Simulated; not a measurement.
# PrCuGa3, PBE: a self-consistent calculation at fixed positions

Program: an electronic-structure code (development build), plane waves with its own PAW datasets. The cell matches entry 4344613 of the Crystallography Open Database, at 0.994 times its volume per atom.

## Input

Lengths are in Å, energies in eV and positions fractional. Keys for the starting density, mixing and convergence are left out.

```yaml
crystal:
  lattice:
    - [0.0, 4.1998, 0.0]
    - [4.1998, 0.0, 0.0]
    - [2.0999, 2.0999, -5.232787]
  atoms:
    - { symbol: Pr, position: [0.1486, 0.1486, 0.7028] }
    - { symbol: Cu, position: [0.51808, 0.51808, 0.96384] }
    - { symbol: Ga, position: [0.89842, 0.39842, 0.20316] }
    - { symbol: Ga, position: [0.39842, 0.89842, 0.20316] }
    - { symbol: Ga, position: [0.7444, 0.7444, 0.5112] }
kpoints:
  mp_grid: { grid: [5, 5, 4], shift: [0.5, 0.5, 0.0] }
magnetization:
  spin_polarized: false
scf:
  occupations: { method: fermi_dirac }
  lower_state_search: "off"
hamiltonian:
  pseudopotentials: { kind: paw }
  xc: pbe
basis:
  ecutwfc: 420
```

## Result

- Free energy: -24910.7995 eV per cell, -4982.1599 eV per atom (its zero depends on the PAW datasets)
- Energy extrapolated to zero smearing: -24910.5628 eV per cell
- Valence electrons: 71
- k-points at the start of the run: 33
- Spin: not polarised

Electrons near each atom are the smooth valence density's integral over a sphere (radii in Å: Pr 1.40, Cu 1.40, Ga 1.40). The spheres may overlap, only waves up to 11 Å⁻¹ are summed, and the values aren't ionic charges.

| Atom | Electrons |
|---|---|
| Pr 1 | 10.36 |
| Cu 2 | 18.87 |
| Ga 3 | 12.19 |
| Ga 4 | 12.19 |
| Ga 5 | 12.34 |

Long-wave Fourier components of the smooth valence density, as its integral over the cell times exp(-iG·r), in electrons:

| h k l | d, Å | Re | Im |
|---|---|---|---|
| 0 0 1 | 5.233 | 9.30 | -7.83 |
| 0 1 0 | 3.898 | -11.9 | 6.02 |
| 0 1 1 | 3.898 | -11.9 | -6.02 |
| 1 0 0 | 3.898 | -11.9 | 6.02 |
| 1 0 1 | 3.898 | -11.9 | -6.02 |
| 1 1 1 | 2.970 | 10.8 | 0.00 |
| 1 -1 0 | 2.970 | 10.8 | 0.00 |
| 0 1 2 | 2.683 | -16.5 | 5.43 |
| 0 1 -1 | 2.683 | -16.5 | -5.43 |
| 1 0 2 | 2.683 | -16.5 | 5.43 |
| 1 0 -1 | 2.683 | -16.5 | -5.43 |
| 0 0 2 | 2.616 | 2.92 | -7.01 |
| 1 1 0 | 2.583 | -1.26 | -23.7 |
| 1 1 2 | 2.583 | -1.26 | 23.7 |

This state isn't known to be the ground state.
